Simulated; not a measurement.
# As8Zn8, LDA: a self-consistent calculation at fixed positions

Program: an electronic-structure code (development build), plane waves with its own PAW datasets. The cell is a slab in vacuum. It was generated, and needn't be a real material.

## Input

Lengths are in Å, energies in eV and positions fractional. Keys for the starting density, mixing and convergence are left out.

```yaml
crystal:
  lattice:
    - [7.134356, 0.0, 0.0]
    - [0.002129, -5.670001, 0.0]
    - [0.0, 0.0, 20.9581927]
  atoms:
    - { symbol: As, position: [0.050003, 0.114537, 0.44830375] }
    - { symbol: As, position: [0.930885, 0.34168, 0.62705181] }
    - { symbol: As, position: [0.431177, 0.613754, 0.37697232] }
    - { symbol: As, position: [0.580946, 0.823519, 0.5505434] }
    - { symbol: As, position: [0.961621, 0.851318, 0.37185284] }
    - { symbol: As, position: [0.066732, 0.623849, 0.54828578] }
    - { symbol: As, position: [0.566469, 0.36597, 0.4407419] }
    - { symbol: As, position: [0.422489, 0.106986, 0.63236076] }
    - { symbol: Zn, position: [0.622299, 0.496445, 0.6455087] }
    - { symbol: Zn, position: [0.383933, 0.938062, 0.45933924] }
    - { symbol: Zn, position: [0.893058, 0.027159, 0.55161612] }
    - { symbol: Zn, position: [0.131726, 0.446365, 0.36401197] }
    - { symbol: Zn, position: [0.366646, 0.417166, 0.54439362] }
    - { symbol: Zn, position: [0.620321, 0.030777, 0.35392666] }
    - { symbol: Zn, position: [0.123609, 0.931163, 0.64607334] }
    - { symbol: Zn, position: [0.910823, 0.497376, 0.45221194] }
kpoints:
  mp_grid: { grid: [3, 3, 1], shift: [0.0, 0.0, 0.0] }
magnetization:
  spin_polarized: false
scf:
  occupations: { method: fermi_dirac }
hamiltonian:
  pseudopotentials: { kind: paw }
  xc: lda
basis:
  ecutwfc: 420
efield:
  axis: 3
  dipole_correction: true
```

## Result

- Free energy: -64154.1203 eV per cell, -4009.6325 eV per atom (its zero depends on the PAW datasets)
- Energy extrapolated to zero smearing: -64154.0455 eV per cell
- Valence electrons: 216
- k-points at the start of the run: 5
- Spin: not polarised

Electrons near each atom are the smooth valence density's integral over a sphere (radii in Å: As 1.40, Zn 1.40). The spheres may overlap, only waves up to 11 Å⁻¹ are summed, and the values aren't ionic charges.

| Atom | Electrons |
|---|---|
| As 1 | 14.29 |
| As 2 | 14.07 |
| As 3 | 14.31 |
| As 4 | 14.02 |
| As 5 | 14.09 |
| As 6 | 14.13 |
| As 7 | 14.27 |
| As 8 | 14.01 |
| Zn 9 | 11.10 |
| Zn 10 | 11.25 |
| Zn 11 | 11.43 |
| Zn 12 | 11.26 |
| Zn 13 | 11.24 |
| Zn 14 | 10.99 |
| Zn 15 | 11.14 |
| Zn 16 | 11.49 |

Long-wave Fourier components of the smooth valence density, as its integral over the cell times exp(-iG·r), in electrons:

| h k l | d, Å | Re | Im |
|---|---|---|---|
| 0 0 1 | 20.958 | -173 | 0.46 |
| 0 0 2 | 10.479 | 71.7 | 1.11 |
| 1 0 0 | 7.134 | 4.01 | -4.16 |
| 0 0 3 | 6.986 | 21.9 | -3.96 |
| 1 0 1 | 6.754 | -4.98 | 3.76 |
| 1 0 -1 | 6.754 | -3.20 | 3.39 |
| 1 0 2 | 5.897 | 5.98 | -2.57 |
| 1 0 -2 | 5.897 | 1.71 | -1.63 |
| 0 1 0 | 5.670 | -1.46 | -2.07 |
| 0 1 1 | 5.473 | 12.8 | 3.94 |
| 0 1 -1 | 5.473 | -8.10 | -1.73 |
| 0 0 4 | 5.239 | -59.1 | 5.01 |
| 1 0 3 | 4.992 | -5.57 | 1.38 |
| 1 0 -3 | 4.992 | 0.67 | -0.34 |

This state isn't known to be the ground state.
